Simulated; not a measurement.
# LiS, BLYP: a self-consistent calculation at fixed positions

Program: an electronic-structure code (development build), plane waves with its own PAW datasets. The cell is a known structure type with other elements put in, at an estimated volume. It was generated, and needn't be a real material.

## Input

Lengths are in Å, energies in eV and positions fractional. Keys for the starting density, mixing and convergence are left out.

```yaml
crystal:
  lattice:
    - [0.0, 2.42095, 2.42095]
    - [2.42095, 0.0, 2.42095]
    - [2.42095, 2.42095, 0.0]
  atoms:
    - { symbol: Li, position: [0.0, 0.0, 0.0] }
    - { symbol: S, position: [0.5, 0.5, 0.5] }
kpoints:
  mp_grid: { grid: [6, 6, 6], shift: [0.0, 0.0, 0.0] }
magnetization:
  spin_polarized: false
scf:
  occupations: { method: fermi_dirac, width: 0.0278 }
  lower_state_search: "off"
hamiltonian:
  pseudopotentials: { kind: paw }
  xc: blyp
basis:
  ecutwfc: 420
```

## Result

- Free energy: -1112.7251 eV per cell, -556.3625 eV per atom (its zero depends on the PAW datasets)
- Energy extrapolated to zero smearing: -1112.7211 eV per cell
- Valence electrons: 9
- k-points at the start of the run: 16
- Spin: not polarised

Electrons near each atom are the smooth valence density's integral over a sphere (radii in Å: Li 1.40, S 1.32). The spheres may overlap, only waves up to 11 Å⁻¹ are summed, and the values aren't ionic charges.

| Atom | Electrons |
|---|---|
| Li 1 | 3.18 |
| S 2 | 5.19 |

Long-wave Fourier components of the smooth valence density, as its integral over the cell times exp(-iG·r), in electrons:

| h k l | d, Å | Re | Im |
|---|---|---|---|
| 0 0 1 | 2.796 | -0.50 | 0.00 |
| 0 1 0 | 2.796 | -0.50 | 0.00 |
| 1 0 0 | 2.796 | -0.50 | 0.00 |
| 1 1 1 | 2.796 | -0.50 | 0.00 |
| 0 1 1 | 2.421 | 3.27 | 0.00 |
| 1 0 1 | 2.421 | 3.27 | 0.00 |
| 1 1 0 | 2.421 | 3.27 | 0.00 |
| 0 1 -1 | 1.712 | 1.65 | 0.00 |
| 1 0 -1 | 1.712 | 1.65 | 0.00 |
| 1 1 2 | 1.712 | 1.65 | 0.00 |
| 1 2 1 | 1.712 | 1.65 | 0.00 |
| 1 -1 0 | 1.712 | 1.65 | 0.00 |
| 2 1 1 | 1.712 | 1.65 | 0.00 |
| 0 1 2 | 1.460 | 1.24 | 0.00 |

This state isn't known to be the ground state.
